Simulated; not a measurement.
# Ca2Tl4As4, PBE: a self-consistent calculation at fixed positions

Program: an electronic-structure code (development build), plane waves with its own PAW datasets. The cell is a known structure type with other elements put in, then strained and with its atoms displaced. It was generated, and needn't be a real material.

## Input

Lengths are in Å, energies in eV and positions fractional. Keys for the starting density, mixing and convergence are left out.

```yaml
crystal:
  lattice:
    - [2.027154, 3.510993, 0.029272]
    - [-2.055587, 3.527409, 0.060633]
    - [-0.13574, 0.224662, 17.659226]
  atoms:
    - { symbol: Ca, position: [0.970781, 0.006352, 0.494901] }
    - { symbol: Ca, position: [0.973167, 0.99918, 0.017029] }
    - { symbol: Tl, position: [0.672299, 0.709141, 0.338687] }
    - { symbol: Tl, position: [0.35553, 0.294281, 0.836739] }
    - { symbol: Tl, position: [0.703574, 0.622156, 0.171219] }
    - { symbol: Tl, position: [0.362499, 0.36227, 0.671361] }
    - { symbol: As, position: [0.36125, 0.307213, 0.388208] }
    - { symbol: As, position: [0.706678, 0.709611, 0.903248] }
    - { symbol: As, position: [0.244283, 0.332243, 0.103296] }
    - { symbol: As, position: [0.629351, 0.678047, 0.601657] }
kpoints:
  mp_grid: { grid: [5, 5, 1], shift: [0.5, 0.5, 0.5] }
magnetization:
  spin_polarized: false
scf:
  occupations: { method: fermi_dirac }
  lower_state_search: "off"
hamiltonian:
  pseudopotentials: { kind: paw }
  xc: pbe
basis:
  ecutwfc: 420
```

## Result

- Free energy: -68834.5704 eV per cell, -6883.4570 eV per atom (its zero depends on the PAW datasets)
- Energy extrapolated to zero smearing: -68834.5625 eV per cell
- Valence electrons: 132
- k-points at the start of the run: 13
- Spin: not polarised

Electrons near each atom are the smooth valence density's integral over a sphere (radii in Å: Ca 1.40, Tl 1.40, As 1.40). The spheres may overlap, only waves up to 11 Å⁻¹ are summed, and the values aren't ionic charges.

| Atom | Electrons |
|---|---|
| Ca 1 | 8.48 |
| Ca 2 | 8.58 |
| Tl 3 | 11.58 |
| Tl 4 | 11.46 |
| Tl 5 | 11.52 |
| Tl 6 | 11.44 |
| As 7 | 14.45 |
| As 8 | 14.30 |
| As 9 | 14.49 |
| As 10 | 14.28 |

Long-wave Fourier components of the smooth valence density, as its integral over the cell times exp(-iG·r), in electrons:

| h k l | d, Å | Re | Im |
|---|---|---|---|
| 0 0 1 | 17.653 | 0.60 | -2.47 |
| 0 0 2 | 8.827 | 9.36 | 0.01 |
| 0 0 3 | 5.885 | 2.67 | -2.12 |
| 0 0 4 | 4.413 | -46.3 | -1.19 |
| 0 1 0 | 3.543 | -19.9 | -0.03 |
| 0 0 5 | 3.531 | -1.06 | 1.63 |
| 1 0 0 | 3.519 | -21.3 | 3.65 |
| 1 1 0 | 3.518 | -32.1 | 2.68 |
| 0 1 1 | 3.491 | -1.41 | -0.33 |
| 1 1 1 | 3.467 | -13.3 | 3.64 |
| 0 1 -1 | 3.457 | 1.20 | -1.97 |
| 1 0 -1 | 3.452 | 9.79 | 5.57 |
| 1 0 1 | 3.451 | 10.6 | -6.87 |
| 1 1 -1 | 3.434 | -4.48 | -3.97 |

This state isn't known to be the ground state.
